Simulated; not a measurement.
# YGe2Al2, PBE: a self-consistent calculation at fixed positions

Program: an electronic-structure code (development build), plane waves with its own PAW datasets. The cell is a crystal's, with a point defect. It was generated, and needn't be a real material.

## Input

Lengths are in Å, energies in eV and positions fractional. Keys for the starting density, mixing and convergence are left out.

```yaml
crystal:
  lattice:
    - [4.143338, 0.100282, -0.023331]
    - [1.942429, -5.403264, -0.009925]
    - [0.033206, 0.001922, -5.958679]
  atoms:
    - { symbol: "Y", position: [0.300289, 0.394865, 0.737364] }
    - { symbol: Ge, position: [0.601152, 0.794157, 0.753921] }
    - { symbol: Ge, position: [0.403489, 0.224674, 0.259855] }
    - { symbol: Al, position: [0.989206, 0.013061, 0.001647] }
    - { symbol: Al, position: [0.971847, 0.016887, 0.505662] }
kpoints:
  mp_grid: { grid: [5, 4, 3], shift: [0.5, 0.5, 0.0] }
magnetization:
  spin_polarized: false
scf:
  occupations: { method: fermi_dirac }
  lower_state_search: "off"
hamiltonian:
  pseudopotentials: { kind: paw }
  xc: pbe
basis:
  ecutwfc: 420
```

## Result

- Free energy: -13513.9461 eV per cell, -2702.7892 eV per atom (its zero depends on the PAW datasets)
- Energy extrapolated to zero smearing: -13513.8964 eV per cell
- Valence electrons: 45
- k-points at the start of the run: 30
- Spin: not polarised

Electrons near each atom are the smooth valence density's integral over a sphere (radii in Å: Y 1.40, Ge 1.40, Al 1.40). The spheres may overlap, only waves up to 11 Å⁻¹ are summed, and the values aren't ionic charges.

| Atom | Electrons |
|---|---|
| Y 1 | 8.79 |
| Ge 2 | 12.85 |
| Ge 3 | 12.75 |
| Al 4 | 1.83 |
| Al 5 | 1.89 |

Long-wave Fourier components of the smooth valence density, as its integral over the cell times exp(-iG·r), in electrons:

| h k l | d, Å | Re | Im |
|---|---|---|---|
| 0 0 1 | 5.958 | -1.17 | 8.76 |
| 0 1 0 | 5.449 | 2.28 | -5.79 |
| 0 1 -1 | 4.021 | 17.8 | 5.36 |
| 0 1 1 | 4.021 | -17.0 | -2.71 |
| 1 0 0 | 3.933 | -17.9 | -5.78 |
| 1 1 0 | 3.810 | -16.4 | 7.34 |
| 1 0 1 | 3.299 | -5.88 | -0.72 |
| 1 0 -1 | 3.266 | 6.82 | 2.44 |
| 1 1 1 | 3.225 | 8.47 | -3.92 |
| 1 1 -1 | 3.195 | -7.68 | 1.74 |
| 0 0 2 | 2.979 | -23.4 | 0.79 |
| 1 -1 0 | 2.797 | 11.9 | 3.12 |
| 0 2 0 | 2.724 | -14.8 | 6.11 |
| 1 2 0 | 2.668 | 13.0 | -3.53 |

This state isn't known to be the ground state.
